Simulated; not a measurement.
# Pb2SrAl2, PBE0: a self-consistent calculation at fixed positions

Program: an electronic-structure code (development build), plane waves with its own PAW datasets. The cell is strained, with displaced atoms. It was generated, and needn't be a real material.

## Input

Lengths are in Å, energies in eV and positions fractional. Keys for the starting density, mixing and convergence are left out.

```yaml
crystal:
  lattice:
    - [0.016734, 4.531686, 0.036403]
    - [4.423202, 0.016734, 0.107226]
    - [2.085455, 2.228543, -5.516831]
  atoms:
    - { symbol: Pb, position: [0.395847, 0.348301, 0.228076] }
    - { symbol: Pb, position: [0.581833, 0.588823, 0.744301] }
    - { symbol: Sr, position: [0.945349, 0.032869, 0.981211] }
    - { symbol: Al, position: [0.721437, 0.212821, 0.527308] }
    - { symbol: Al, position: [0.271765, 0.738785, 0.502267] }
kpoints:
  mp_grid: { grid: [3, 3, 2], shift: [0, 0, 0] }
magnetization:
  spin_polarized: false
scf:
  occupations: { method: fermi_dirac, width: 0.0571 }
hamiltonian:
  pseudopotentials: { kind: paw }
  xc: pbe0
basis:
  ecutwfc: 420
```

## Result

The hybrid ran on the mesh above. Its free energy and density were then corrected to a 4×4×3 mesh, by adding the change that a PBE run showed between the two meshes.

- Free energy: -28434.2077 eV per cell, -5686.8415 eV per atom (its zero depends on the PAW datasets)
- Valence electrons: 44
- k-points at the start of the run: 10
- Spin: not polarised

Electrons near each atom are the smooth valence density's integral over a sphere (radii in Å: Pb 1.40, Sr 1.40, Al 1.40). The spheres may overlap, only waves up to 11 Å⁻¹ are summed, and the values aren't ionic charges.

| Atom | Electrons |
|---|---|
| Pb 1 | 12.41 |
| Pb 2 | 12.59 |
| Sr 3 | 8.12 |
| Al 4 | 2.29 |
| Al 5 | 2.31 |

Long-wave Fourier components of the smooth valence density, as its integral over the cell times exp(-iG·r), in electrons:

| h k l | d, Å | Re | Im |
|---|---|---|---|
| 0 0 1 | 5.583 | 4.92 | 1.35 |
| 1 0 0 | 4.222 | -11.0 | 1.00 |
| 0 1 0 | 4.179 | -7.70 | -4.13 |
| 1 0 1 | 4.176 | -5.73 | 1.02 |
| 0 1 1 | 4.043 | -7.31 | -4.49 |
| 1 1 1 | 3.175 | 18.2 | 6.60 |
| 1 -1 0 | 3.153 | 18.3 | 0.77 |
| 0 1 -1 | 2.917 | 13.5 | -0.41 |
| 1 0 -1 | 2.899 | 11.9 | 0.88 |
| 1 0 2 | 2.854 | 14.2 | 5.04 |
| 1 1 0 | 2.816 | 7.96 | 1.52 |
| 0 0 2 | 2.792 | -9.05 | -1.56 |
| 0 1 2 | 2.782 | 12.5 | 3.39 |
| 1 -1 1 | 2.773 | 2.18 | 2.47 |

This state isn't known to be the ground state.
